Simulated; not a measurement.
# WBa2ZnI6, PBE with spin-orbit coupling: a self-consistent calculation at fixed positions

Program: an electronic-structure code (development build), plane waves with its own PAW datasets. The cell is a known structure type with other elements put in, then strained and with its atoms displaced. It was generated, and needn't be a real material.

## Input

Lengths are in Å, energies in eV and positions fractional. Keys for the starting density, mixing and convergence are left out.

```yaml
crystal:
  lattice:
    - [-0.048115, 5.464254, 5.491361]
    - [5.401858, -0.020062, 5.463308]
    - [5.380487, 5.41483, 0.001309]
  atoms:
    - { symbol: W, position: [0.979541, 0.007038, 0.036066] }
    - { symbol: Ba, position: [0.254729, 0.253815, 0.262589] }
    - { symbol: Ba, position: [0.722312, 0.768192, 0.766451] }
    - { symbol: Zn, position: [0.510678, 0.513793, 0.505999] }
    - { symbol: I, position: [0.755622, 0.274596, 0.227485] }
    - { symbol: I, position: [0.227716, 0.770654, 0.217202] }
    - { symbol: I, position: [0.251394, 0.778186, 0.733974] }
    - { symbol: I, position: [0.786896, 0.231222, 0.779469] }
    - { symbol: I, position: [0.20255, 0.236207, 0.798695] }
    - { symbol: I, position: [0.77841, 0.78639, 0.218299] }
kpoints:
  mp_grid: { grid: [3, 3, 3], shift: [0.0, 0.5, 0.5] }
magnetization:
  noncollinear: true
  spin_orbit: true
scf:
  occupations: { method: gaussian, width: 0.0243 }
hamiltonian:
  pseudopotentials: { kind: paw_fr }
  xc: pbe
basis:
  ecutwfc: 420
```

## Result

- Free energy: -70733.9034 eV per cell, -7073.3903 eV per atom (its zero depends on the PAW datasets)
- Energy extrapolated to zero smearing: -70733.9018 eV per cell
- Valence electrons: 148
- k-points at the start of the run: 14
- Spin: spinor wavefunctions, with every site's spin moment under 0.01 μB

Electrons near each atom are the smooth valence density's integral over a sphere (radii in Å: W 1.40, Ba 1.40, Zn 1.40, I 1.40). The spheres may overlap, only waves up to 11 Å⁻¹ are summed, and the values aren't ionic charges.

| Atom | Electrons |
|---|---|
| W 1 | 13.49 |
| Ba 2 | 7.29 |
| Ba 3 | 7.28 |
| Zn 4 | 11.15 |
| I 5 | 15.26 |
| I 6 | 15.37 |
| I 7 | 15.17 |
| I 8 | 15.31 |
| I 9 | 15.30 |
| I 10 | 15.41 |

Long-wave Fourier components of the smooth valence density, as its integral over the cell times exp(-iG·r), in electrons:

| h k l | d, Å | Re | Im |
|---|---|---|---|
| 1 0 0 | 6.338 | 12.4 | 2.29 |
| 0 1 0 | 6.295 | 10.4 | -0.06 |
| 1 1 1 | 6.263 | 14.1 | -0.32 |
| 0 0 1 | 6.262 | 14.7 | -2.53 |
| 1 1 0 | 5.477 | 38.5 | -7.24 |
| 1 0 1 | 5.449 | 38.9 | 1.99 |
| 0 1 1 | 5.415 | 36.4 | -4.31 |
| 2 1 1 | 3.873 | 7.99 | -2.84 |
| 1 -1 0 | 3.866 | 5.14 | 3.80 |
| 1 0 -1 | 3.860 | 6.74 | 4.34 |
| 0 1 -1 | 3.853 | 6.37 | -4.61 |
| 1 2 1 | 3.841 | 5.36 | 1.76 |
| 1 1 2 | 3.817 | 5.36 | -10.8 |
| 2 1 0 | 3.311 | -6.60 | 2.59 |

A later search on this cell and these settings reached a state 2.4 meV per atom lower, so the state above isn't the ground state.
